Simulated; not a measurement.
# RhMn3N, revPBE with spin-orbit coupling: a self-consistent calculation at fixed positions

Program: an electronic-structure code (development build), plane waves with its own PAW datasets. The cell matches entry 1009048 of the Crystallography Open Database, at 0.978 times its volume per atom.

## Input

Lengths are in Å, energies in eV and positions fractional. Keys for the starting density, mixing and convergence are left out.

```yaml
crystal:
  lattice:
    - [3.908531, 0.0, 0.0]
    - [0.0, 3.908531, 0.0]
    - [0.0, 0.0, 3.908531]
  atoms:
    - { symbol: Rh, position: [0.0, 0.0, 0.0] }
    - { symbol: Mn, position: [0.0, 0.5, 0.5] }
    - { symbol: Mn, position: [0.5, 0.0, 0.5] }
    - { symbol: Mn, position: [0.5, 0.5, 0.0] }
    - { symbol: "N", position: [0.5, 0.5, 0.5] }
kpoints:
  mp_grid: { grid: [5, 5, 5], shift: [0.5, 0.5, 0.5] }
magnetization:
  noncollinear: true
  spin_orbit: true
scf:
  occupations: { method: gaussian, width: 0.0309 }
hamiltonian:
  pseudopotentials: { kind: paw_fr }
  xc: revpbe
basis:
  ecutwfc: 420
```

## Result

- Free energy: -18502.0287 eV per cell, -3700.4057 eV per atom (its zero depends on the PAW datasets)
- Energy extrapolated to zero smearing: -18502.0276 eV per cell
- Valence electrons: 67
- k-points at the start of the run: 10
- Spin: spinor wavefunctions, with every site's spin moment under 0.01 μB

Electrons near each atom are the smooth valence density's integral over a sphere (radii in Å: Rh 1.40, Mn 1.40, N 1.02). The spheres may overlap, only waves up to 11 Å⁻¹ are summed, and the values aren't ionic charges.

| Atom | Electrons |
|---|---|
| Rh 1 | 16.17 |
| Mn 2 | 14.94 |
| Mn 3 | 14.94 |
| Mn 4 | 14.94 |
| N 5 | 5.14 |

Long-wave Fourier components of the smooth valence density, as its integral over the cell times exp(-iG·r), in electrons:

| h k l | d, Å | Re | Im |
|---|---|---|---|
| 0 0 1 | 3.909 | -2.95 | 0.00 |
| 0 1 0 | 3.909 | -2.95 | 0.00 |
| 1 0 0 | 3.909 | -2.95 | 0.00 |
| 0 1 1 | 2.764 | 3.13 | 0.00 |
| 0 1 -1 | 2.764 | 3.13 | 0.00 |
| 1 0 1 | 2.764 | 3.13 | 0.00 |
| 1 0 -1 | 2.764 | 3.13 | 0.00 |
| 1 1 0 | 2.764 | 3.13 | 0.00 |
| 1 -1 0 | 2.764 | 3.13 | 0.00 |
| 1 1 1 | 2.257 | 30.5 | 0.00 |
| 1 1 -1 | 2.257 | 30.5 | 0.00 |
| 1 -1 1 | 2.257 | 30.5 | 0.00 |
| 1 -1 -1 | 2.257 | 30.5 | 0.00 |
| 0 0 2 | 1.954 | 30.2 | 0.00 |

A later search on this cell and these settings reached a state 307 meV per atom lower, so the state above isn't the ground state.
